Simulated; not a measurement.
# Ba2Zn2F8, a composed functional: a self-consistent calculation at fixed positions

Program: an electronic-structure code (development build), plane waves with its own PAW datasets. The cell is a slab in vacuum. It was generated, and needn't be a real material.

## Input

Lengths are in Å, energies in eV and positions fractional. Keys for the starting density, mixing and convergence are left out.

```yaml
crystal:
  lattice:
    - [7.44622, 0.0, 0.0]
    - [1.302125, -4.129422, 0.0]
    - [0.0, 0.0, 14.015826]
  atoms:
    - { symbol: Ba, position: [0.288069, 0.915675, 0.143108] }
    - { symbol: Ba, position: [0.735018, 0.172016, 0.351338] }
    - { symbol: Zn, position: [0.171542, 0.517472, 0.362598] }
    - { symbol: Zn, position: [0.814253, 0.621638, 0.1674] }
    - { symbol: F, position: [0.35772, 0.314392, 0.026756] }
    - { symbol: F, position: [0.603948, 0.724904, 0.24516] }
    - { symbol: F, position: [0.351649, 0.389836, 0.257771] }
    - { symbol: F, position: [0.649773, 0.73324, 0.066381] }
    - { symbol: F, position: [0.058399, 0.524379, 0.095464] }
    - { symbol: F, position: [0.951202, 0.602678, 0.290111] }
    - { symbol: F, position: [0.18027, 0.982702, 0.369226] }
    - { symbol: F, position: [0.875939, 0.142633, 0.168478] }
kpoints:
  mp_grid: { grid: [3, 4, 1], shift: [0.0, 0.0, 0.0] }
magnetization:
  spin_polarized: false
scf:
  occupations: { method: fermi_dirac }
  lower_state_search: "off"
hamiltonian:
  pseudopotentials: { kind: paw }
  xc: { exchange: slater, correlation: pbe }
basis:
  ecutwfc: 420
```

## Result

- Free energy: -24138.3843 eV per cell, -2011.5320 eV per atom (its zero depends on the PAW datasets)
- Energy extrapolated to zero smearing: -24138.3067 eV per cell
- Valence electrons: 100
- k-points at the start of the run: 7
- Spin: not polarised

Electrons near each atom are the smooth valence density's integral over a sphere (radii in Å: Ba 1.40, Zn 1.40, F 0.96). The spheres may overlap, only waves up to 11 Å⁻¹ are summed, and the values aren't ionic charges.

| Atom | Electrons |
|---|---|
| Ba 1 | 7.31 |
| Ba 2 | 7.26 |
| Zn 3 | 11.53 |
| Zn 4 | 12.22 |
| F 5 | 6.51 |
| F 6 | 6.68 |
| F 7 | 6.64 |
| F 8 | 6.63 |
| F 9 | 6.59 |
| F 10 | 6.69 |
| F 11 | 6.59 |
| F 12 | 6.62 |

Long-wave Fourier components of the smooth valence density, as its integral over the cell times exp(-iG·r), in electrons:

| h k l | d, Å | Re | Im |
|---|---|---|---|
| 0 0 1 | 14.016 | 14.8 | -73.5 |
| 1 0 0 | 7.101 | 9.70 | -2.55 |
| 0 0 2 | 7.008 | -21.3 | -7.92 |
| 1 0 1 | 6.335 | -3.94 | -3.34 |
| 1 0 -1 | 6.335 | -7.62 | 16.5 |
| 1 0 2 | 4.988 | 9.07 | -5.87 |
| 1 0 -2 | 4.988 | -19.9 | -10.8 |
| 0 0 3 | 4.672 | 8.38 | -11.5 |
| 1 1 0 | 4.154 | -19.1 | 4.09 |
| 0 1 0 | 4.129 | -19.2 | 8.80 |
| 1 1 1 | 3.982 | -11.9 | 6.29 |
| 1 1 -1 | 3.982 | -13.9 | -18.0 |
| 0 1 1 | 3.961 | 4.09 | 18.5 |
| 0 1 -1 | 3.961 | -13.8 | -10.1 |

This state isn't known to be the ground state.
